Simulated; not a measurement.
# Ga4P8, r2SCAN: a self-consistent calculation at fixed positions

Program: an electronic-structure code (development build), plane waves with its own PAW datasets. The cell is a known structure type with other elements put in, then strained and with its atoms displaced. It was generated, and needn't be a real material.

## Input

Lengths are in Å, energies in eV and positions fractional. Keys for the starting density, mixing and convergence are left out.

```yaml
crystal:
  lattice:
    - [5.925794, 0.135198, -0.239972]
    - [0.135198, 5.972145, 0.02694]
    - [-0.239972, 0.02694, 6.08776]
  atoms:
    - { symbol: Ga, position: [0.999188, 0.981444, 0.025008] }
    - { symbol: Ga, position: [0.556568, 0.95628, 0.570607] }
    - { symbol: Ga, position: [0.498297, 0.53912, 0.989465] }
    - { symbol: Ga, position: [0.022366, 0.501172, 0.527405] }
    - { symbol: P, position: [0.388682, 0.368604, 0.388164] }
    - { symbol: P, position: [0.093823, 0.615464, 0.879304] }
    - { symbol: P, position: [0.880905, 0.125559, 0.650461] }
    - { symbol: P, position: [0.643097, 0.877665, 0.114184] }
    - { symbol: P, position: [0.620006, 0.613393, 0.62075] }
    - { symbol: P, position: [0.880116, 0.380474, 0.110974] }
    - { symbol: P, position: [0.155221, 0.855627, 0.332325] }
    - { symbol: P, position: [0.366635, 0.105427, 0.848022] }
kpoints:
  mp_grid: { grid: [3, 3, 3], shift: [0.5, 0.0, 0.0] }
magnetization:
  spin_polarized: false
scf:
  occupations: { method: fermi_dirac }
  lower_state_search: "off"
hamiltonian:
  pseudopotentials: { kind: paw }
  xc: r2scan
basis:
  ecutwfc: 500
```

## Result

- Free energy: -21229.6921 eV per cell, -1769.1410 eV per atom (its zero depends on the PAW datasets)
- Energy extrapolated to zero smearing: -21229.5988 eV per cell
- Valence electrons: 92
- k-points at the start of the run: 14
- Spin: not polarised

Electrons near each atom are the smooth valence density's integral over a sphere (radii in Å: Ga 1.40, P 1.39). The spheres may overlap, only waves up to 11 Å⁻¹ are summed, and the values aren't ionic charges.

| Atom | Electrons |
|---|---|
| Ga 1 | 12.59 |
| Ga 2 | 12.64 |
| Ga 3 | 12.19 |
| Ga 4 | 12.21 |
| P 5 | 4.21 |
| P 6 | 4.55 |
| P 7 | 4.39 |
| P 8 | 4.42 |
| P 9 | 4.73 |
| P 10 | 4.35 |
| P 11 | 4.39 |
| P 12 | 4.33 |

Long-wave Fourier components of the smooth valence density, as its integral over the cell times exp(-iG·r), in electrons:

| h k l | d, Å | Re | Im |
|---|---|---|---|
| 0 0 1 | 6.073 | 2.12 | 6.66 |
| 0 1 0 | 5.967 | -0.46 | 7.65 |
| 1 0 0 | 5.907 | 0.84 | 2.59 |
| 1 0 -1 | 4.415 | 2.68 | 3.63 |
| 1 1 0 | 4.298 | -0.68 | 0.68 |
| 0 1 1 | 4.281 | 2.07 | 2.24 |
| 0 1 -1 | 4.232 | 2.11 | 1.36 |
| 1 -1 0 | 4.105 | 1.04 | 8.32 |
| 1 0 1 | 4.074 | -1.35 | -5.66 |
| 1 1 -1 | 3.594 | 31.0 | 4.22 |
| 1 -1 -1 | 3.506 | 32.6 | 0.64 |
| 1 1 1 | 3.429 | 31.2 | -10.6 |
| 1 -1 1 | 3.304 | 25.7 | -10.2 |
| 0 0 2 | 3.036 | 31.1 | -12.1 |

This state isn't known to be the ground state.
